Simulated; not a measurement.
# Fe2AlB2, r2SCAN: a self-consistent calculation at fixed positions

Program: an electronic-structure code (development build), plane waves with its own PAW datasets. The cell is disordered. It was generated, and needn't be a real material.

## Input

Lengths are in Å, energies in eV and positions fractional. Keys for the starting density, mixing and convergence are left out.

```yaml
crystal:
  lattice:
    - [4.186166, 0.079954, -0.416978]
    - [1.268094, 3.942321, -0.691405]
    - [-0.149235, -0.408741, 3.019305]
  atoms:
    - { symbol: Fe, position: [0.625985, 0.843637, 0.637849] }
    - { symbol: Fe, position: [0.150154, 0.983279, 0.074264] }
    - { symbol: Al, position: [0.640221, 0.404172, 0.973575] }
    - { symbol: B, position: [0.204728, 0.537678, 0.285068] }
    - { symbol: B, position: [0.035556, 0.398454, 0.672156] }
kpoints:
  mp_grid: { grid: [5, 5, 6], shift: [0.5, 0.0, 0.0] }
magnetization:
  spin_polarized: false
scf:
  occupations: { method: fermi_dirac }
  lower_state_search: "off"
hamiltonian:
  pseudopotentials: { kind: paw }
  xc: r2scan
basis:
  ecutwfc: 500
```

## Result

- Free energy: -9822.2045 eV per cell, -1964.4409 eV per atom (its zero depends on the PAW datasets)
- Energy extrapolated to zero smearing: -9822.1276 eV per cell
- Valence electrons: 41
- k-points at the start of the run: 76
- Spin: not polarised

Electrons near each atom are the smooth valence density's integral over a sphere (radii in Å: Fe 1.40, Al 1.40, B 1.15). The spheres may overlap, only waves up to 11 Å⁻¹ are summed, and the values aren't ionic charges.

| Atom | Electrons |
|---|---|
| Fe 1 | 16.26 |
| Fe 2 | 16.30 |
| Al 3 | 3.17 |
| B 4 | 3.07 |
| B 5 | 3.22 |

Long-wave Fourier components of the smooth valence density, as its integral over the cell times exp(-iG·r), in electrons:

| h k l | d, Å | Re | Im |
|---|---|---|---|
| 1 0 0 | 3.959 | 0.12 | -2.54 |
| 0 1 0 | 3.807 | 15.7 | 10.8 |
| 1 1 0 | 3.296 | -4.57 | -10.7 |
| 0 0 1 | 2.902 | 2.37 | 3.47 |
| 0 1 -1 | 2.688 | 11.5 | -4.64 |
| 1 1 -1 | 2.563 | 14.0 | 6.03 |
| 1 0 -1 | 2.402 | 18.8 | -4.00 |
| 1 -1 0 | 2.401 | 5.94 | 2.57 |
| 1 0 1 | 2.284 | -0.44 | -18.0 |
| 0 1 1 | 2.054 | 0.35 | -3.74 |
| 2 1 0 | 2.030 | 5.31 | -13.2 |
| 1 -1 1 | 1.991 | -6.64 | -12.5 |
| 2 0 0 | 1.980 | -2.65 | -16.4 |
| 1 2 0 | 1.968 | 3.32 | -13.0 |

This state isn't known to be the ground state.
